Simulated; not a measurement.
# BiCl2Ca2O2, a composed functional: a self-consistent calculation at fixed positions

Program: an electronic-structure code (development build), plane waves with its own PAW datasets. The cell is a known structure type with other elements put in, then strained and with its atoms displaced. It was generated, and needn't be a real material.

## Input

Lengths are in Å, energies in eV and positions fractional. Keys for the starting density, mixing and convergence are left out.

```yaml
crystal:
  lattice:
    - [0.000338, 4.133709, 0.000999]
    - [4.13427, 0.000338, -4.7e-05]
    - [2.067395, 2.065083, -8.038708]
  atoms:
    - { symbol: Bi, position: [0.590871, 0.493845, 0.955347] }
    - { symbol: Cl, position: [0.317052, 0.369381, 0.334166] }
    - { symbol: Cl, position: [0.709244, 0.73885, 0.648105] }
    - { symbol: Ca, position: [0.114909, 0.066, 0.802522] }
    - { symbol: Ca, position: [0.912272, 0.883146, 0.196378] }
    - { symbol: O, position: [0.538667, 0.986659, 0.982649] }
    - { symbol: O, position: [0.972206, 0.505716, 0.995191] }
kpoints:
  mp_grid: { grid: [5, 5, 3], shift: [0.5, 0.5, 0.0] }
magnetization:
  spin_polarized: false
scf:
  occupations: { method: fermi_dirac }
  lower_state_search: "off"
hamiltonian:
  pseudopotentials: { kind: paw }
  xc: { exchange: r2scan, correlation: pbe }
basis:
  ecutwfc: 500
```

## Result

- Free energy: -19359.8862 eV per cell, -2765.6980 eV per atom (its zero depends on the PAW datasets)
- Energy extrapolated to zero smearing: -19359.8310 eV per cell
- Valence electrons: 61
- k-points at the start of the run: 38
- Spin: not polarised

Electrons near each atom are the smooth valence density's integral over a sphere (radii in Å: Bi 1.40, Cl 1.28, Ca 1.40, O 0.95). The spheres may overlap, only waves up to 11 Å⁻¹ are summed, and the values aren't ionic charges.

| Atom | Electrons |
|---|---|
| Bi 1 | 14.07 |
| Cl 2 | 6.25 |
| Cl 3 | 6.34 |
| Ca 4 | 8.52 |
| Ca 5 | 8.34 |
| O 6 | 5.84 |
| O 7 | 6.06 |

Long-wave Fourier components of the smooth valence density, as its integral over the cell times exp(-iG·r), in electrons:

| h k l | d, Å | Re | Im |
|---|---|---|---|
| 0 0 1 | 8.039 | 23.3 | 4.17 |
| 0 0 2 | 4.020 | 4.58 | 6.46 |
| 0 1 1 | 4.004 | -4.17 | 1.17 |
| 0 1 0 | 4.004 | -2.48 | 3.33 |
| 1 0 0 | 4.004 | -0.77 | 6.78 |
| 1 0 1 | 4.003 | -4.46 | 3.77 |
| 1 0 -1 | 3.274 | -1.31 | 7.94 |
| 0 1 2 | 3.273 | -3.31 | -6.02 |
| 0 1 -1 | 3.273 | -3.95 | -1.29 |
| 1 0 2 | 3.272 | -3.90 | 1.67 |
| 1 1 1 | 2.923 | 15.7 | -3.76 |
| 1 -1 0 | 2.923 | 14.9 | -4.72 |
| 1 1 0 | 2.748 | -2.68 | -1.32 |
| 1 -1 -1 | 2.747 | -4.50 | -5.90 |

This state isn't known to be the ground state.
